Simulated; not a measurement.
# Cd2, r2SCAN: a self-consistent calculation at fixed positions

Program: an electronic-structure code (development build), plane waves with its own PAW datasets. The cell is a known structure type with other elements put in, then strained and with its atoms displaced. It was generated, and needn't be a real material.

## Input

Lengths are in Å, energies in eV and positions fractional. Keys for the starting density, mixing and convergence are left out.

```yaml
crystal:
  lattice:
    - [1.70728, 2.960682, 0.007296]
    - [-1.815979, 3.023439, 0.021398]
    - [-0.022284, 0.02618, 5.507982]
  atoms:
    - { symbol: Cd, position: [0.362929, 0.310542, 0.233331] }
    - { symbol: Cd, position: [0.761659, 0.669893, 0.81126] }
kpoints:
  mp_grid: { grid: [6, 6, 3], shift: [0.0, 0.5, 0.0] }
magnetization:
  spin_polarized: false
scf:
  occupations: { method: fermi_dirac }
  lower_state_search: "off"
hamiltonian:
  pseudopotentials: { kind: paw }
  xc: r2scan
basis:
  ecutwfc: 500
```

## Result

- Free energy: -16535.8026 eV per cell, -8267.9013 eV per atom (its zero depends on the PAW datasets)
- Energy extrapolated to zero smearing: -16535.7886 eV per cell
- Valence electrons: 40
- k-points at the start of the run: 54
- Spin: not polarised

Electrons near each atom are the smooth valence density's integral over a sphere (radii in Å: Cd 1.40). The spheres may overlap, only waves up to 11 Å⁻¹ are summed, and the values aren't ionic charges.

| Atom | Electrons |
|---|---|
| Cd 1 | 18.61 |
| Cd 2 | 18.61 |

Long-wave Fourier components of the smooth valence density, as its integral over the cell times exp(-iG·r), in electrons:

| h k l | d, Å | Re | Im |
|---|---|---|---|
| 0 0 1 | 5.508 | 8.40 | -1.18 |
| 0 1 0 | 3.083 | -11.7 | -0.72 |
| 1 1 0 | 2.990 | -18.4 | 6.31 |
| 1 0 0 | 2.988 | -7.75 | 3.20 |
| 0 0 2 | 2.754 | -21.4 | 6.16 |
| 0 1 1 | 2.704 | -24.4 | 1.92 |
| 0 1 -1 | 2.677 | 18.7 | 3.82 |
| 1 1 1 | 2.638 | 10.7 | -5.44 |
| 1 0 -1 | 2.628 | 19.9 | -5.12 |
| 1 0 1 | 2.624 | -20.9 | 12.3 |
| 1 1 -1 | 2.618 | -20.2 | 3.87 |
| 0 1 2 | 2.066 | -0.91 | 0.20 |
| 0 1 -2 | 2.042 | 14.4 | 5.12 |
| 1 1 2 | 2.035 | 15.0 | -10.5 |

This state isn't known to be the ground state.
